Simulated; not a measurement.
# Nd2NiO4, PBE: a self-consistent calculation at fixed positions

Program: an electronic-structure code (development build), plane waves with its own PAW datasets. The cell is a known structure type with other elements put in, then strained and with its atoms displaced. It was generated, and needn't be a real material.

## Input

Lengths are in Å, energies in eV and positions fractional. Keys for the starting density, mixing and convergence are left out.

```yaml
crystal:
  lattice:
    - [0.029987, 3.950529, 0.133053]
    - [3.90288, 0.029987, 0.218033]
    - [1.610108, 1.772814, -6.064384]
  atoms:
    - { symbol: Nd, position: [0.362895, 0.36789, 0.272193] }
    - { symbol: Nd, position: [0.640778, 0.659259, 0.71256] }
    - { symbol: Ni, position: [0.999784, 0.979835, 0.995828] }
    - { symbol: O, position: [0.510785, 0.000859, 0.988403] }
    - { symbol: O, position: [0.993626, 0.54146, 0.965917] }
    - { symbol: O, position: [0.198001, 0.150795, 0.645295] }
    - { symbol: O, position: [0.806988, 0.842272, 0.337277] }
kpoints:
  mp_grid: { grid: [5, 5, 3], shift: [0.0, 0.0, 0.0] }
magnetization:
  spin_polarized: false
scf:
  occupations: { method: fermi_dirac }
  lower_state_search: "off"
hamiltonian:
  pseudopotentials: { kind: paw }
  xc: pbe
basis:
  ecutwfc: 420
```

## Result

- Free energy: -22774.5772 eV per cell, -3253.5110 eV per atom (its zero depends on the PAW datasets)
- Energy extrapolated to zero smearing: -22773.9909 eV per cell
- Valence electrons: 70
- k-points at the start of the run: 38
- Spin: not polarised

Electrons near each atom are the smooth valence density's integral over a sphere (radii in Å: Nd 1.40, Ni 1.38, O 0.95). The spheres may overlap, only waves up to 11 Å⁻¹ are summed, and the values aren't ionic charges.

| Atom | Electrons |
|---|---|
| Nd 1 | 11.45 |
| Nd 2 | 11.50 |
| Ni 3 | 18.34 |
| O 4 | 5.67 |
| O 5 | 5.71 |
| O 6 | 5.57 |
| O 7 | 5.58 |

Long-wave Fourier components of the smooth valence density, as its integral over the cell times exp(-iG·r), in electrons:

| h k l | d, Å | Re | Im |
|---|---|---|---|
| 0 0 1 | 6.200 | 17.2 | 1.53 |
| 1 0 0 | 3.833 | 7.42 | 0.62 |
| 0 1 0 | 3.831 | 10.5 | 4.17 |
| 1 0 1 | 3.687 | 10.1 | 1.50 |
| 0 1 1 | 3.594 | 7.28 | 3.43 |
| 0 0 2 | 3.100 | 6.54 | 1.71 |
| 0 1 -1 | 3.003 | 16.5 | 1.82 |
| 1 0 -1 | 2.954 | 16.0 | -0.54 |
| 1 1 1 | 2.780 | 24.8 | 1.96 |
| 1 0 2 | 2.762 | 14.3 | 2.36 |
| 1 -1 0 | 2.754 | 24.5 | -2.07 |
| 0 1 2 | 2.684 | 14.3 | 1.19 |
| 1 1 0 | 2.667 | -2.84 | 3.05 |
| 1 -1 1 | 2.548 | -0.16 | -3.59 |

This state isn't known to be the ground state.
